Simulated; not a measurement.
# Hf2O4, BLYP: a self-consistent calculation at fixed positions

Program: an electronic-structure code (development build), plane waves with its own PAW datasets. The cell is disordered. It was generated, and needn't be a real material.

## Input

Lengths are in Å, energies in eV and positions fractional. Keys for the starting density, mixing and convergence are left out.

```yaml
crystal:
  lattice:
    - [4.340822, -0.691159, -0.018981]
    - [-0.459829, 4.467351, -0.409789]
    - [-0.231315, 0.746814, 3.847598]
  atoms:
    - { symbol: Hf, position: [0.935222, 0.466179, 0.521685] }
    - { symbol: Hf, position: [0.36534, 0.028365, 0.774334] }
    - { symbol: O, position: [0.723007, 0.984556, 0.262884] }
    - { symbol: O, position: [0.482024, 0.655801, 0.455614] }
    - { symbol: O, position: [0.469934, 0.540878, 0.940965] }
    - { symbol: O, position: [0.225581, 0.27441, 0.190186] }
kpoints:
  mp_grid: { grid: [4, 4, 5], shift: [0.5, 0.5, 0.5] }
magnetization:
  spin_polarized: false
scf:
  occupations: { method: fermi_dirac }
  lower_state_search: "off"
hamiltonian:
  pseudopotentials: { kind: paw }
  xc: blyp
basis:
  ecutwfc: 420
```

## Result

- Free energy: -33760.6506 eV per cell, -5626.7751 eV per atom (its zero depends on the PAW datasets)
- Energy extrapolated to zero smearing: -33760.5853 eV per cell
- Valence electrons: 76
- k-points at the start of the run: 40
- Spin: not polarised

Electrons near each atom are the smooth valence density's integral over a sphere (radii in Å: Hf 1.40, O 0.95). The spheres may overlap, only waves up to 11 Å⁻¹ are summed, and the values aren't ionic charges.

| Atom | Electrons |
|---|---|
| Hf 1 | 23.84 |
| Hf 2 | 23.92 |
| O 3 | 5.51 |
| O 4 | 5.60 |
| O 5 | 5.55 |
| O 6 | 5.61 |

Long-wave Fourier components of the smooth valence density, as its integral over the cell times exp(-iG·r), in electrons:

| h k l | d, Å | Re | Im |
|---|---|---|---|
| 0 1 0 | 4.343 | -3.25 | -7.14 |
| 1 0 0 | 4.239 | -4.90 | -8.78 |
| 0 0 1 | 3.895 | -15.4 | 13.4 |
| 1 -1 0 | 3.500 | -17.7 | -7.31 |
| 0 1 1 | 3.031 | 17.8 | 9.13 |
| 1 0 -1 | 2.971 | -29.2 | -1.45 |
| 0 1 -1 | 2.785 | 16.0 | -10.3 |
| 1 -1 -1 | 2.781 | -2.29 | 12.6 |
| 1 0 1 | 2.776 | -4.49 | -19.4 |
| 1 1 0 | 2.715 | -24.1 | -18.7 |
| 1 -1 1 | 2.456 | 34.5 | -12.8 |
| 1 1 1 | 2.237 | 21.3 | 1.27 |
| 1 1 -1 | 2.217 | -2.84 | 15.7 |
| 0 2 0 | 2.172 | 26.1 | -2.42 |

This state isn't known to be the ground state.
